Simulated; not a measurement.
# YbOs2Si2, PBE: a self-consistent calculation at fixed positions

Program: an electronic-structure code (development build), plane waves with its own PAW datasets. The cell is disordered. It was generated, and needn't be a real material.

## Input

Lengths are in Å, energies in eV and positions fractional. Keys for the starting density, mixing and convergence are left out.

```yaml
crystal:
  lattice:
    - [5.348595, -0.233696, -0.35477]
    - [0.405065, 4.002674, 0.089734]
    - [0.150898, -0.305332, 4.068128]
  atoms:
    - { symbol: Yb, position: [0.628591, 0.435629, 0.81069], spin: 1.0 }
    - { symbol: Os, position: [0.177244, 0.294506, 0.1484], spin: 2.0 }
    - { symbol: Os, position: [0.074148, 0.800101, 0.721034], spin: 2.0 }
    - { symbol: Si, position: [0.408126, 0.78589, 0.319931] }
    - { symbol: Si, position: [0.794057, 0.037025, 0.297243] }
kpoints:
  mp_grid: { grid: [4, 5, 5], shift: [0.5, 0.0, 0.0] }
magnetization:
  spin_polarized: true
scf:
  occupations: { method: fermi_dirac }
  lower_state_search: "off"
hamiltonian:
  pseudopotentials: { kind: paw }
  xc: pbe
basis:
  ecutwfc: 420
```

## Result

- Free energy: -37834.7605 eV per cell, -7566.9521 eV per atom (its zero depends on the PAW datasets)
- Energy extrapolated to zero smearing: -37834.6579 eV per cell
- Valence electrons: 64
- k-points at the start of the run: 50
- Spin: collinear, with every site's spin moment under 0.01 μB

Electrons near each atom are the smooth valence density's integral over a sphere (radii in Å: Yb 1.40, Os 1.40, Si 1.40). The spheres may overlap, only waves up to 11 Å⁻¹ are summed, and the values aren't ionic charges.

| Atom | Electrons |
|---|---|
| Yb 1 | 22.26 |
| Os 2 | 14.88 |
| Os 3 | 14.79 |
| Si 4 | 3.85 |
| Si 5 | 3.66 |

Long-wave Fourier components of the smooth valence density, as its integral over the cell times exp(-iG·r), in electrons:

| h k l | d, Å | Re | Im |
|---|---|---|---|
| 1 0 0 | 5.356 | 1.76 | -1.65 |
| 0 0 1 | 4.077 | 10.5 | 16.1 |
| 0 1 0 | 4.013 | -14.7 | -6.15 |
| 1 1 0 | 3.299 | 14.3 | -1.63 |
| 1 0 -1 | 3.281 | 10.6 | 5.25 |
| 1 0 1 | 3.208 | -16.7 | -5.05 |
| 1 -1 0 | 3.131 | 10.7 | -16.7 |
| 0 1 -1 | 2.930 | 0.63 | 0.90 |
| 0 1 1 | 2.795 | -15.6 | -18.8 |
| 2 0 0 | 2.678 | -1.18 | -26.7 |
| 1 1 -1 | 2.634 | 0.44 | -27.8 |
| 1 -1 1 | 2.511 | 30.0 | -1.48 |
| 1 1 1 | 2.500 | -1.28 | 19.0 |
| 1 -1 -1 | 2.456 | -18.6 | -0.83 |

This state isn't known to be the ground state.
